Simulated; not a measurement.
# Ba2Ni2F8, PBE: a self-consistent calculation at fixed positions

Program: an electronic-structure code (development build), plane waves with its own PAW datasets. The cell is strained, with displaced atoms. It was generated, and needn't be a real material.

## Input

Lengths are in Å, energies in eV and positions fractional. Keys for the starting density, mixing and convergence are left out.

```yaml
crystal:
  lattice:
    - [4.227256, -5.0e-05, -0.034281]
    - [2.113715, -7.38715, 0.042132]
    - [0.047871, 0.047508, -5.907327]
  atoms:
    - { symbol: Ba, position: [0.141121, 0.705177, 0.236835] }
    - { symbol: Ba, position: [0.845976, 0.295334, 0.727622] }
    - { symbol: Ni, position: [0.404275, 0.20329, 0.336806] }
    - { symbol: Ni, position: [0.662379, 0.814675, 0.783905] }
    - { symbol: F, position: [0.295051, 0.424341, 0.484716] }
    - { symbol: F, position: [0.714319, 0.603051, 0.964578] }
    - { symbol: F, position: [0.352993, 0.346393, 0.010325] }
    - { symbol: F, position: [0.619916, 0.693727, 0.493492] }
    - { symbol: F, position: [0.450828, 0.974191, 0.046157] }
    - { symbol: F, position: [0.446096, 0.045692, 0.596691] }
    - { symbol: F, position: [0.889981, 0.149872, 0.236539] }
    - { symbol: F, position: [0.069574, 0.865704, 0.761167] }
kpoints:
  mp_grid: { grid: [5, 3, 3], shift: [0.5, 0.5, 0.0] }
magnetization:
  spin_polarized: false
scf:
  occupations: { method: fermi_dirac }
  lower_state_search: "off"
hamiltonian:
  pseudopotentials: { kind: paw }
  xc: pbe
basis:
  ecutwfc: 420
```

## Result

- Free energy: -30053.4112 eV per cell, -2504.4509 eV per atom (its zero depends on the PAW datasets)
- Energy extrapolated to zero smearing: -30053.2615 eV per cell
- Valence electrons: 112
- k-points at the start of the run: 23
- Spin: not polarised

Electrons near each atom are the smooth valence density's integral over a sphere (radii in Å: Ba 1.40, Ni 1.38, F 0.96). The spheres may overlap, only waves up to 11 Å⁻¹ are summed, and the values aren't ionic charges.

| Atom | Electrons |
|---|---|
| Ba 1 | 7.35 |
| Ba 2 | 7.34 |
| Ni 3 | 17.59 |
| Ni 4 | 17.81 |
| F 5 | 6.74 |
| F 6 | 6.72 |
| F 7 | 6.67 |
| F 8 | 6.71 |
| F 9 | 6.64 |
| F 10 | 6.69 |
| F 11 | 6.64 |
| F 12 | 6.68 |

Long-wave Fourier components of the smooth valence density, as its integral over the cell times exp(-iG·r), in electrons:

| h k l | d, Å | Re | Im |
|---|---|---|---|
| 0 1 0 | 7.386 | 11.2 | -0.16 |
| 0 0 1 | 5.906 | -3.54 | 3.93 |
| 0 1 -1 | 4.649 | 25.1 | 5.76 |
| 0 1 1 | 4.577 | -25.2 | 13.8 |
| 1 1 0 | 4.064 | -28.3 | 5.92 |
| 1 0 0 | 4.064 | -26.7 | 1.30 |
| 0 2 0 | 3.693 | -23.6 | 2.26 |
| 1 0 1 | 3.379 | -15.0 | 10.4 |
| 1 1 1 | 3.366 | 16.1 | -12.8 |
| 1 1 -1 | 3.331 | -11.1 | -0.14 |
| 1 0 -1 | 3.317 | 25.5 | 6.40 |
| 1 2 0 | 3.208 | 7.87 | -6.35 |
| 1 -1 0 | 3.207 | 15.1 | -3.36 |
| 0 2 -1 | 3.154 | 32.9 | 5.76 |

This state isn't known to be the ground state.
